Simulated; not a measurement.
# O3SrZr, PBE: a self-consistent calculation at fixed positions

Program: an electronic-structure code (development build), plane waves with its own PAW datasets. The cell is a known structure type with other elements put in, at an estimated volume. It was generated, and needn't be a real material.

## Input

Lengths are in Å, energies in eV and positions fractional. Keys for the starting density, mixing and convergence are left out.

```yaml
crystal:
  lattice:
    - [4.107402, 0.0, 0.0]
    - [0.0, 4.107402, 0.0]
    - [0.0, 0.0, 4.107402]
  atoms:
    - { symbol: O, position: [0.5, 0.0, 0.0] }
    - { symbol: O, position: [0.0, 0.5, 0.0] }
    - { symbol: O, position: [0.0, 0.0, 0.5] }
    - { symbol: Sr, position: [0.5, 0.5, 0.5] }
    - { symbol: Zr, position: [0.0, 0.0, 0.0], spin: 1.0 }
kpoints:
  mp_grid: { grid: [5, 5, 5], shift: [0.0, 0.0, 0.0] }
magnetization:
  spin_polarized: true
scf:
  occupations: { method: fermi_dirac, width: 0.0364 }
hamiltonian:
  pseudopotentials: { kind: paw }
  xc: pbe
basis:
  ecutwfc: 420
total_charge: 1.0
```

## Result

- Free energy: -9448.0149 eV per cell, -1889.6030 eV per atom (its zero depends on the PAW datasets)
- Energy extrapolated to zero smearing: -9448.0063 eV per cell
- Valence electrons: 39
- k-points at the start of the run: 10
- Spin: collinear, with every site's spin moment under 0.01 μB

Electrons near each atom are the smooth valence density's integral over a sphere (radii in Å: O 0.95, Sr 1.40, Zr 1.40). The spheres may overlap, only waves up to 11 Å⁻¹ are summed, and the values aren't ionic charges.

| Atom | Electrons |
|---|---|
| O 1 | 5.64 |
| O 2 | 5.64 |
| O 3 | 5.64 |
| Sr 4 | 7.90 |
| Zr 5 | 10.56 |

Long-wave Fourier components of the smooth valence density, as its integral over the cell times exp(-iG·r), in electrons:

| h k l | d, Å | Re | Im |
|---|---|---|---|
| 0 0 1 | 4.107 | 6.75 | 0.00 |
| 0 1 0 | 4.107 | 6.75 | 0.00 |
| 1 0 0 | 4.107 | 6.75 | 0.00 |
| 0 1 1 | 2.904 | 5.72 | 0.00 |
| 0 1 -1 | 2.904 | 5.72 | 0.00 |
| 1 0 1 | 2.904 | 5.72 | 0.00 |
| 1 0 -1 | 2.904 | 5.72 | 0.00 |
| 1 1 0 | 2.904 | 5.72 | 0.00 |
| 1 -1 0 | 2.904 | 5.72 | 0.00 |
| 1 1 1 | 2.371 | -10.1 | 0.00 |
| 1 1 -1 | 2.371 | -10.1 | 0.00 |
| 1 -1 1 | 2.371 | -10.1 | 0.00 |
| 1 -1 -1 | 2.371 | -10.1 | 0.00 |
| 0 0 2 | 2.054 | 15.2 | 0.00 |

This state isn't known to be the ground state.
